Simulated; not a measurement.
# TiMn, PBE: a self-consistent calculation at fixed positions

Program: an electronic-structure code (development build), plane waves with its own PAW datasets. The cell is a known structure type with other elements put in, then strained and with its atoms displaced. It was generated, and needn't be a real material.

## Input

Lengths are in Å, energies in eV and positions fractional. Keys for the starting density, mixing and convergence are left out.

```yaml
crystal:
  lattice:
    - [3.129144, 0.00587, -0.040493]
    - [0.00587, 3.133629, -0.008762]
    - [-0.040493, -0.008762, 3.007118]
  atoms:
    - { symbol: Ti, position: [0.479163, 0.50115, 0.499241] }
    - { symbol: Mn, position: [0.020073, 0.996999, 0.013768] }
kpoints:
  mp_grid: { grid: [6, 6, 6], shift: [0.5, 0.5, 0.5] }
magnetization:
  spin_polarized: false
scf:
  occupations: { method: fermi_dirac }
  lower_state_search: "off"
hamiltonian:
  pseudopotentials: { kind: paw }
  xc: pbe
basis:
  ecutwfc: 420
```

## Result

- Free energy: -6398.7922 eV per cell, -3199.3961 eV per atom (its zero depends on the PAW datasets)
- Energy extrapolated to zero smearing: -6398.7446 eV per cell
- Valence electrons: 27
- k-points at the start of the run: 108
- Spin: not polarised

Electrons near each atom are the smooth valence density's integral over a sphere (radii in Å: Ti 1.40, Mn 1.40). The spheres may overlap, only waves up to 11 Å⁻¹ are summed, and the values aren't ionic charges.

| Atom | Electrons |
|---|---|
| Ti 1 | 11.03 |
| Mn 2 | 14.63 |

Long-wave Fourier components of the smooth valence density, as its integral over the cell times exp(-iG·r), in electrons:

| h k l | d, Å | Re | Im |
|---|---|---|---|
| 0 1 0 | 3.134 | 3.16 | 0.26 |
| 1 0 0 | 3.128 | 3.14 | -2.36 |
| 0 0 1 | 3.006 | 3.09 | -0.95 |
| 1 1 0 | 2.218 | 13.6 | -0.21 |
| 1 -1 0 | 2.210 | 13.5 | -0.45 |
| 1 0 -1 | 2.197 | 13.5 | 0.35 |
| 0 1 -1 | 2.175 | 13.3 | 0.79 |
| 0 1 1 | 2.163 | 13.3 | -0.56 |
| 1 0 1 | 2.140 | 12.9 | -0.98 |
| 1 1 -1 | 1.804 | 2.48 | -0.63 |
| 1 -1 -1 | 1.793 | 2.47 | -0.93 |
| 1 -1 1 | 1.768 | 2.29 | -2.05 |
| 1 1 1 | 1.766 | 2.33 | -1.75 |
| 0 2 0 | 1.567 | 8.77 | 0.16 |

This state isn't known to be the ground state.
